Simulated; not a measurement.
# Rb3F6Hg, revPBE: a self-consistent calculation at fixed positions

Program: an electronic-structure code (development build), plane waves with its own PAW datasets. The cell is a known structure type with other elements put in, then strained and with its atoms displaced. It was generated, and needn't be a real material.

## Input

Lengths are in Å, energies in eV and positions fractional. Keys for the starting density, mixing and convergence are left out.

```yaml
crystal:
  lattice:
    - [-0.003911, 6.697213, -0.062693]
    - [6.718964, -0.003911, 0.023967]
    - [3.340221, 3.391919, -4.818811]
  atoms:
    - { symbol: Rb, position: [0.48075, 0.487177, 0.012389] }
    - { symbol: F, position: [0.211328, 0.220141, 0.567307] }
    - { symbol: F, position: [0.798647, 0.802168, 0.423644] }
    - { symbol: Rb, position: [0.750933, 0.245957, 0.495521] }
    - { symbol: Rb, position: [0.245968, 0.750394, 0.506625] }
    - { symbol: F, position: [0.992178, 0.289581, 0.999963] }
    - { symbol: F, position: [0.289143, 0.003668, 0.005509] }
    - { symbol: F, position: [0.01407, 0.702558, 0.003866] }
    - { symbol: F, position: [0.71459, 0.987565, 0.996343] }
    - { symbol: Hg, position: [0.013621, 0.000169, 0.991067] }
kpoints:
  mp_grid: { grid: [4, 3, 4], shift: [0.0, 0.0, 0.0] }
magnetization:
  spin_polarized: false
scf:
  occupations: { method: cold, width: 0.0162 }
  lower_state_search: "off"
hamiltonian:
  pseudopotentials: { kind: paw }
  xc: revpbe
basis:
  ecutwfc: 420
```

## Result

- Free energy: -28501.2690 eV per cell, -2850.1269 eV per atom (its zero depends on the PAW datasets)
- Energy extrapolated to zero smearing: -28501.2688 eV per cell
- Valence electrons: 89
- k-points at the start of the run: 26
- Spin: not polarised

Electrons near each atom are the smooth valence density's integral over a sphere (radii in Å: Rb 1.40, F 0.96, Hg 1.40). The spheres may overlap, only waves up to 11 Å⁻¹ are summed, and the values aren't ionic charges.

| Atom | Electrons |
|---|---|
| Rb 1 | 7.45 |
| F 2 | 6.74 |
| F 3 | 6.72 |
| Rb 4 | 7.47 |
| Rb 5 | 7.47 |
| F 6 | 6.73 |
| F 7 | 6.76 |
| F 8 | 6.74 |
| F 9 | 6.72 |
| Hg 10 | 19.41 |

Long-wave Fourier components of the smooth valence density, as its integral over the cell times exp(-iG·r), in electrons:

| h k l | d, Å | Re | Im |
|---|---|---|---|
| 1 0 1 | 5.541 | 22.6 | -1.15 |
| 0 1 0 | 5.523 | 23.5 | -0.51 |
| 0 1 1 | 5.486 | 21.8 | 1.02 |
| 1 0 0 | 5.444 | 24.1 | -2.54 |
| 0 0 1 | 4.799 | 23.9 | -0.07 |
| 1 -1 0 | 4.745 | 16.0 | -0.25 |
| 1 1 1 | 4.740 | 16.2 | -0.86 |
| 1 -1 1 | 3.406 | 10.7 | -1.02 |
| 1 1 2 | 3.386 | 10.8 | 1.17 |
| 0 2 1 | 3.359 | 41.1 | 0.17 |
| 1 1 0 | 3.359 | 11.8 | 0.98 |
| 2 0 1 | 3.348 | 40.7 | -1.35 |
| 1 -1 -1 | 3.344 | 11.3 | -1.18 |
| 1 0 2 | 2.908 | 8.89 | -0.10 |

This state isn't known to be the ground state.
